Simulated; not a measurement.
# AlCu2Mn, a composed functional: a self-consistent calculation at fixed positions

Program: an electronic-structure code (development build), plane waves with its own PAW datasets. The cell is strained, with displaced atoms. It was generated, and needn't be a real material.

## Input

Lengths are in Å, energies in eV and positions fractional. Keys for the starting density, mixing and convergence are left out.

```yaml
crystal:
  lattice:
    - [0.04524, 2.973943, 2.932493]
    - [3.0065, 0.011199, 2.966534]
    - [2.993611, 2.995094, 0.024089]
  atoms:
    - { symbol: Al, position: [0.002032, 0.050728, 0.986421] }
    - { symbol: Cu, position: [0.329774, 0.251675, 0.213026] }
    - { symbol: Cu, position: [0.691813, 0.788464, 0.736976] }
    - { symbol: Mn, position: [0.47602, 0.509997, 0.544283] }
kpoints:
  mp_grid: { grid: [5, 5, 5], shift: [0.0, 0.5, 0.0] }
magnetization:
  spin_polarized: false
scf:
  occupations: { method: cold, width: 0.2923 }
  lower_state_search: "off"
hamiltonian:
  pseudopotentials: { kind: paw }
  xc: { exchange: { b88: 0.2, rpbe: 0.8 }, correlation: lda }
basis:
  ecutwfc: 420
```

## Result

- Free energy: -17808.2276 eV per cell, -4452.0569 eV per atom (its zero depends on the PAW datasets)
- Energy extrapolated to zero smearing: -17808.2147 eV per cell
- Valence electrons: 56
- k-points at the start of the run: 63
- Spin: not polarised

Electrons near each atom are the smooth valence density's integral over a sphere (radii in Å: Al 1.40, Cu 1.40, Mn 1.40). The spheres may overlap, only waves up to 11 Å⁻¹ are summed, and the values aren't ionic charges.

| Atom | Electrons |
|---|---|
| Al 1 | 2.37 |
| Cu 2 | 18.97 |
| Cu 3 | 18.94 |
| Mn 4 | 14.60 |

Long-wave Fourier components of the smooth valence density, as its integral over the cell times exp(-iG·r), in electrons:

| h k l | d, Å | Re | Im |
|---|---|---|---|
| 1 1 1 | 3.454 | -2.85 | 1.65 |
| 0 1 0 | 3.437 | -6.93 | -0.04 |
| 0 0 1 | 3.416 | -7.70 | 3.59 |
| 1 0 0 | 3.384 | -23.2 | -0.83 |
| 1 0 1 | 2.979 | -16.3 | -3.74 |
| 0 1 1 | 2.977 | -18.3 | -4.55 |
| 1 1 0 | 2.937 | -16.2 | 6.07 |
| 1 1 2 | 2.117 | 30.2 | -0.76 |
| 1 2 1 | 2.112 | 30.8 | -5.75 |
| 0 1 -1 | 2.095 | 30.2 | -4.86 |
| 1 -1 0 | 2.094 | 27.6 | 2.80 |
| 2 1 1 | 2.088 | 25.9 | -2.19 |
| 1 0 -1 | 2.071 | 26.8 | -1.30 |
| 1 2 2 | 1.808 | -6.99 | 3.48 |

This state isn't known to be the ground state.
